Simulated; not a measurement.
# ErNiSb, LDA +U: a self-consistent calculation at fixed positions

Program: an electronic-structure code (development build), plane waves with its own PAW datasets. The cell matches entry 1524278 of the Crystallography Open Database, at 1.030 times its volume per atom.

## Input

Lengths are in Å, energies in eV and positions fractional. Keys for the starting density, mixing and convergence are left out.

```yaml
crystal:
  lattice:
    - [0.0, 3.167079, 3.167079]
    - [3.167079, 0.0, 3.167079]
    - [3.167079, 3.167079, 0.0]
  atoms:
    - { symbol: Er, position: [0.5, 0.5, 0.5] }
    - { symbol: Ni, position: [0.25, 0.25, 0.25] }
    - { symbol: Sb, position: [0.0, 0.0, 0.0] }
kpoints:
  mp_grid: { grid: [5, 5, 5], shift: [0.0, 0.0, 0.0] }
magnetization:
  spin_polarized: false
scf:
  occupations: { method: fermi_dirac }
hamiltonian:
  pseudopotentials: { kind: paw }
  xc: lda
  hubbard:
    projectors: all-electron-ortho-atomic
    sites:
      - { species: Er, l: f, u_eff: 2.35 }
      - { species: Ni, l: d, u_eff: 3.19 }
basis:
  ecutwfc: 420
```

## Result

- Free energy: -23970.1268 eV per cell, -7990.0423 eV per atom (its zero depends on the PAW datasets)
- Energy extrapolated to zero smearing: -23970.0483 eV per cell
- Valence electrons: 55
- k-points at the start of the run: 63 (the crystal's symmetry wasn't imposed)
- Spin: not polarised

Electrons near each atom are the smooth valence density's integral over a sphere (radii in Å: Er 1.40, Ni 1.38, Sb 1.40). The spheres may overlap, only waves up to 11 Å⁻¹ are summed, and the values aren't ionic charges.

| Atom | Electrons |
|---|---|
| Er 1 | 20.14 |
| Ni 2 | 17.78 |
| Sb 3 | 13.25 |

Eigenvalues of the Hubbard occupation matrices (for one spin):

- Er 1 4f: 0.03 0.95 0.95 0.95 0.99 0.99 1.00
- Ni 2 3d: 0.90 0.91 0.91 0.91 0.91

Long-wave Fourier components of the smooth valence density, as its integral over the cell times exp(-iG·r), in electrons:

| h k l | d, Å | Re | Im |
|---|---|---|---|
| 0 0 1 | 3.657 | -6.00 | -14.9 |
| 0 1 0 | 3.657 | -6.00 | -14.9 |
| 1 0 0 | 3.657 | -6.00 | -14.9 |
| 1 1 1 | 3.657 | -6.00 | 14.9 |
| 0 1 1 | 3.167 | 10.3 | 0.00 |
| 1 0 1 | 3.167 | 10.3 | 0.00 |
| 1 1 0 | 3.167 | 10.3 | 0.00 |
| 1 2 1 | 2.240 | 29.7 | 0.00 |
| 2 1 1 | 2.240 | 29.7 | 0.00 |
| 0 1 -1 | 2.240 | 29.7 | 0.00 |
| 1 0 -1 | 2.240 | 29.7 | 0.00 |
| 1 1 2 | 2.240 | 29.7 | 0.00 |
| 1 -1 0 | 2.240 | 29.7 | 0.00 |
| 0 1 2 | 1.910 | -4.23 | 10.0 |

This state isn't known to be the ground state.
